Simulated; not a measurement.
# SnRb2I6, PBE: a self-consistent calculation at fixed positions

Program: an electronic-structure code (development build), plane waves with its own PAW datasets. The cell is a slab in vacuum. It was generated, and needn't be a real material.

## Input

Lengths are in Å, energies in eV and positions fractional. Keys for the starting density, mixing and convergence are left out.

```yaml
crystal:
  lattice:
    - [8.582774, 0.0, 0.0]
    - [4.253981, -7.156589, 0.0]
    - [0.0, 0.0, 16.159817]
  atoms:
    - { symbol: Sn, position: [0.290156, 0.305139, 0.373779] }
    - { symbol: Rb, position: [0.287016, 0.27704, 0.06492] }
    - { symbol: Rb, position: [0.91432, 0.986132, 0.256775] }
    - { symbol: I, position: [0.816907, 0.265949, 0.041116] }
    - { symbol: I, position: [0.42144, 0.467978, 0.279289] }
    - { symbol: I, position: [0.402411, 0.042931, 0.251359] }
    - { symbol: I, position: [0.802992, 0.798979, 0.059635] }
    - { symbol: I, position: [0.244837, 0.843774, 0.071564] }
    - { symbol: I, position: [0.976063, 0.458032, 0.251991] }
kpoints:
  mp_grid: { grid: [3, 3, 1], shift: [0.0, 0.0, 0.0] }
magnetization:
  spin_polarized: false
scf:
  occupations: { method: fermi_dirac }
  lower_state_search: "off"
hamiltonian:
  pseudopotentials: { kind: paw }
  xc: pbe
basis:
  ecutwfc: 420
```

## Result

- Free energy: -57641.2979 eV per cell, -6404.5887 eV per atom (its zero depends on the PAW datasets)
- Energy extrapolated to zero smearing: -57641.1586 eV per cell
- Valence electrons: 134
- k-points at the start of the run: 5
- Spin: not polarised

Electrons near each atom are the smooth valence density's integral over a sphere (radii in Å: Sn 1.40, Rb 1.40, I 1.40). The spheres may overlap, only waves up to 11 Å⁻¹ are summed, and the values aren't ionic charges.

| Atom | Electrons |
|---|---|
| Sn 1 | 12.18 |
| Rb 2 | 7.43 |
| Rb 3 | 7.42 |
| I 4 | 14.95 |
| I 5 | 15.15 |
| I 6 | 15.13 |
| I 7 | 14.98 |
| I 8 | 14.98 |
| I 9 | 15.06 |

Long-wave Fourier components of the smooth valence density, as its integral over the cell times exp(-iG·r), in electrons:

| h k l | d, Å | Re | Im |
|---|---|---|---|
| 0 0 1 | 16.160 | 41.4 | -89.1 |
| 0 0 2 | 8.080 | -13.8 | -16.8 |
| 1 0 0 | 7.378 | 2.52 | -16.0 |
| 1 1 0 | 7.344 | -13.8 | 6.06 |
| 0 1 0 | 7.157 | -1.54 | -17.2 |
| 1 0 1 | 6.711 | -5.00 | 19.6 |
| 1 0 -1 | 6.711 | 32.6 | 12.6 |
| 1 1 1 | 6.686 | 18.3 | 6.17 |
| 1 1 -1 | 6.686 | 5.37 | -26.2 |
| 0 1 1 | 6.544 | 0.34 | 18.2 |
| 0 1 -1 | 6.544 | 29.0 | 6.37 |
| 1 0 2 | 5.448 | 24.2 | 4.88 |
| 1 0 -2 | 5.448 | -1.63 | 29.1 |
| 1 1 2 | 5.434 | 5.36 | -13.7 |

This state isn't known to be the ground state.
